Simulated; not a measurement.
# Nb6Mn6Si6, r2SCAN: a self-consistent calculation at fixed positions

Program: an electronic-structure code (development build), plane waves with its own PAW datasets. The cell is strained, with displaced atoms. It was generated, and needn't be a real material.

## Input

Lengths are in Å, energies in eV and positions fractional. Keys for the starting density, mixing and convergence are left out.

```yaml
crystal:
  lattice:
    - [6.480401, 0.035423, -0.060157]
    - [-3.209523, 5.517269, 0.066987]
    - [-0.066626, 0.047202, 7.042043]
  atoms:
    - { symbol: Nb, position: [0.573262, 0.036139, 0.238785] }
    - { symbol: Nb, position: [0.613479, 0.038229, 0.757572] }
    - { symbol: Nb, position: [0.409091, 0.449553, 0.284818] }
    - { symbol: Nb, position: [0.432773, 0.509054, 0.731864] }
    - { symbol: Nb, position: [0.999781, 0.572016, 0.231034] }
    - { symbol: Nb, position: [0.014876, 0.65667, 0.760765] }
    - { symbol: Mn, position: [0.294702, 0.018162, 0.025239] }
    - { symbol: Mn, position: [0.291027, 0.036048, 0.485141] }
    - { symbol: Mn, position: [0.773918, 0.752161, 0.955088] }
    - { symbol: Mn, position: [0.789052, 0.747968, 0.513921] }
    - { symbol: Mn, position: [0.941646, 0.211257, 0.996131] }
    - { symbol: Mn, position: [0.008078, 0.273558, 0.440906] }
    - { symbol: Si, position: [0.311616, 0.657092, 0.023662] }
    - { symbol: Si, position: [0.330109, 0.651705, 0.470115] }
    - { symbol: Si, position: [0.655059, 0.366232, 0.01832] }
    - { symbol: Si, position: [0.731324, 0.420579, 0.482496] }
    - { symbol: Si, position: [0.02164, 0.028478, 0.2189] }
    - { symbol: Si, position: [0.951646, 0.970431, 0.732006] }
kpoints:
  mp_grid: { grid: [3, 3, 3], shift: [0.0, 0.5, 0.0] }
magnetization:
  spin_polarized: false
scf:
  occupations: { method: fermi_dirac }
  lower_state_search: "off"
hamiltonian:
  pseudopotentials: { kind: paw }
  xc: r2scan
basis:
  ecutwfc: 500
```

## Result

- Free energy: -54635.5236 eV per cell, -3035.3069 eV per atom (its zero depends on the PAW datasets)
- Energy extrapolated to zero smearing: -54635.2680 eV per cell
- Valence electrons: 192
- k-points at the start of the run: 14
- Spin: not polarised

Electrons near each atom are the smooth valence density's integral over a sphere (radii in Å: Nb 1.40, Mn 1.40, Si 1.40). The spheres may overlap, only waves up to 11 Å⁻¹ are summed, and the values aren't ionic charges.

| Atom | Electrons |
|---|---|
| Nb 1 | 11.66 |
| Nb 2 | 11.39 |
| Nb 3 | 11.88 |
| Nb 4 | 11.54 |
| Nb 5 | 11.86 |
| Nb 6 | 11.69 |
| Mn 7 | 15.21 |
| Mn 8 | 14.68 |
| Mn 9 | 15.47 |
| Mn 10 | 15.62 |
| Mn 11 | 15.09 |
| Mn 12 | 15.17 |
| Si 13 | 4.06 |
| Si 14 | 4.61 |
| Si 15 | 4.20 |
| Si 16 | 4.57 |
| Si 17 | 4.09 |
| Si 18 | 4.82 |

Long-wave Fourier components of the smooth valence density, as its integral over the cell times exp(-iG·r), in electrons:

| h k l | d, Å | Re | Im |
|---|---|---|---|
| 0 0 1 | 7.041 | 0.30 | -4.65 |
| 1 0 0 | 5.619 | 10.3 | 5.70 |
| 1 -1 0 | 5.565 | 5.45 | -3.33 |
| 0 1 0 | 5.534 | 10.1 | 3.11 |
| 1 -1 -1 | 4.415 | -8.47 | -7.89 |
| 1 0 -1 | 4.412 | 12.9 | 8.14 |
| 0 1 1 | 4.380 | -8.13 | 2.18 |
| 1 0 1 | 4.372 | -9.88 | 4.87 |
| 0 1 -1 | 4.323 | 25.5 | -0.21 |
| 1 -1 1 | 4.318 | -6.46 | 9.24 |
| 0 0 2 | 3.520 | 19.7 | 10.6 |
| 2 -1 0 | 3.240 | -22.5 | 18.1 |
| 1 1 0 | 3.222 | -27.9 | -7.04 |
| 1 -2 0 | 3.191 | -42.3 | -31.7 |

This state isn't known to be the ground state.
